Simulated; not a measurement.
# NiCuS2, PBE: a self-consistent calculation at fixed positions

Program: an electronic-structure code (development build), plane waves with its own PAW datasets. The cell is a known structure type with other elements put in, at an estimated volume. It was generated, and needn't be a real material.

## Input

Lengths are in Å, energies in eV and positions fractional. Keys for the starting density, mixing and convergence are left out.

```yaml
crystal:
  lattice:
    - [1.72199816, 2.98258608, 0.0]
    - [-1.72199816, 2.98258608, 0.0]
    - [0.0, -1.98839105, 6.15386375]
  atoms:
    - { symbol: Ni, position: [0.1475, 0.1475, 0.4425], spin: 2, spin_axis: [1.0, 0.0, 0.0] }
    - { symbol: Cu, position: [0.0, 0.0, 0.0], spin: 1, spin_axis: [1.0, 0.0, 0.0] }
    - { symbol: S, position: [0.2661, 0.2661, 0.7983] }
    - { symbol: S, position: [0.7417, 0.7417, 0.2251] }
kpoints:
  mp_grid: { grid: [6, 6, 3], shift: [0.0, 0.0, 0.0] }
magnetization:
  noncollinear: true
  spin_orbit: false
  spin_spiral: { q: [0.5, 0.0, 0.0] }
scf:
  occupations: { method: fermi_dirac, width: 0.0556 }
hamiltonian:
  pseudopotentials: { kind: paw }
  xc: pbe
basis:
  ecutwfc: 420
```

## Result

- Free energy: -14269.3047 eV per cell, -3567.3262 eV per atom (its zero depends on the PAW datasets)
- Energy extrapolated to zero smearing: -14269.2889 eV per cell
- Valence electrons: 49
- k-points at the start of the run: 56
- Spin: spinor wavefunctions, with every site's spin moment under 0.01 μB

Electrons near each atom are the smooth valence density's integral over a sphere (radii in Å: Ni 1.38, Cu 1.40, S 1.32). The spheres may overlap, only waves up to 11 Å⁻¹ are summed, and the values aren't ionic charges.

| Atom | Electrons |
|---|---|
| Ni 1 | 17.54 |
| Cu 2 | 18.80 |
| S 3 | 5.41 |
| S 4 | 5.43 |

Long-wave Fourier components of the smooth valence density, as its integral over the cell times exp(-iG·r), in electrons:

| h k l | d, Å | Re | Im |
|---|---|---|---|
| 0 0 1 | 6.154 | 4.27 | -5.99 |
| 0 0 2 | 3.077 | 20.2 | 9.81 |
| 0 1 0 | 2.944 | 22.1 | -10.7 |
| 1 0 0 | 2.944 | 22.1 | -10.7 |
| 1 1 -1 | 2.944 | 22.1 | 10.7 |
| 0 1 -1 | 2.838 | 5.86 | 12.4 |
| 1 1 0 | 2.838 | 5.86 | -12.4 |
| 1 0 -1 | 2.838 | 5.85 | 12.4 |
| 0 1 1 | 2.505 | 6.16 | 6.27 |
| 1 0 1 | 2.505 | 6.17 | 6.27 |
| 1 1 -2 | 2.505 | 6.17 | -6.27 |
| 0 1 -2 | 2.320 | 10.6 | -11.8 |
| 1 0 -2 | 2.320 | 10.6 | -11.8 |
| 1 1 1 | 2.320 | 10.6 | 11.8 |

This state isn't known to be the ground state.
